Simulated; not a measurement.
# FeMnSe2O8, PBE: a self-consistent calculation at fixed positions

Program: an electronic-structure code (development build), plane waves with its own PAW datasets. The cell is a slab in vacuum. It was generated, and needn't be a real material.

## Input

Lengths are in Å, energies in eV and positions fractional. Keys for the starting density, mixing and convergence are left out.

```yaml
crystal:
  lattice:
    - [8.753736, 0.0, 0.0]
    - [-2.970722, -7.406841, 0.0]
    - [0.0, 0.0, 13.60073]
  atoms:
    - { symbol: Fe, position: [0.930088, 0.353703, 0.145371] }
    - { symbol: Mn, position: [0.484939, 0.125392, 0.043092] }
    - { symbol: Se, position: [0.746211, 0.631063, 0.104168] }
    - { symbol: Se, position: [0.119919, 0.083949, 0.164723] }
    - { symbol: O, position: [0.884976, 0.569647, 0.137723] }
    - { symbol: O, position: [0.977201, 0.12458, 0.140813] }
    - { symbol: O, position: [0.589156, 0.487883, 0.07613] }
    - { symbol: O, position: [0.370666, 0.758665, 0.0206] }
    - { symbol: O, position: [0.806513, 0.260773, 0.006196] }
    - { symbol: O, position: [0.139179, 0.469072, 0.073144] }
    - { symbol: O, position: [0.145232, 0.96688, 0.084356] }
    - { symbol: O, position: [0.84029, 0.767149, 0.012563] }
kpoints:
  mp_grid: { grid: [3, 3, 1], shift: [0.0, 0.5, 0.0] }
magnetization:
  spin_polarized: false
scf:
  occupations: { method: fermi_dirac }
  lower_state_search: "off"
hamiltonian:
  pseudopotentials: { kind: paw }
  xc: pbe
basis:
  ecutwfc: 420
```

## Result

- Free energy: -23824.8220 eV per cell, -1985.4018 eV per atom (its zero depends on the PAW datasets)
- Energy extrapolated to zero smearing: -23824.3375 eV per cell
- Valence electrons: 111
- k-points at the start of the run: 5
- Spin: not polarised

Electrons near each atom are the smooth valence density's integral over a sphere (radii in Å: Fe 1.40, Mn 1.40, Se 1.40, O 0.95). The spheres may overlap, only waves up to 11 Å⁻¹ are summed, and the values aren't ionic charges.

| Atom | Electrons |
|---|---|
| Fe 1 | 15.58 |
| Mn 2 | 13.47 |
| Se 3 | 18.65 |
| Se 4 | 18.07 |
| O 5 | 5.96 |
| O 6 | 6.13 |
| O 7 | 6.00 |
| O 8 | 5.13 |
| O 9 | 5.24 |
| O 10 | 5.25 |
| O 11 | 5.89 |
| O 12 | 5.65 |

Long-wave Fourier components of the smooth valence density, as its integral over the cell times exp(-iG·r), in electrons:

| h k l | d, Å | Re | Im |
|---|---|---|---|
| 0 0 1 | 13.601 | 85.2 | -57.7 |
| 1 0 0 | 8.125 | 23.8 | 14.6 |
| 0 1 0 | 7.407 | -3.14 | -14.0 |
| 1 0 1 | 6.975 | 15.4 | -11.2 |
| 1 0 -1 | 6.975 | 4.34 | 37.2 |
| 1 -1 0 | 6.900 | 3.96 | -17.7 |
| 0 0 2 | 6.800 | 29.5 | -75.9 |
| 0 1 1 | 6.505 | -15.0 | -4.28 |
| 0 1 -1 | 6.505 | 8.54 | -9.88 |
| 1 -1 1 | 6.153 | -8.76 | -23.9 |
| 1 -1 -1 | 6.153 | 7.13 | -6.80 |
| 1 0 2 | 5.215 | -8.54 | -17.0 |
| 1 0 -2 | 5.215 | -27.8 | 32.4 |
| 0 1 2 | 5.009 | -12.8 | 13.2 |

This state isn't known to be the ground state.
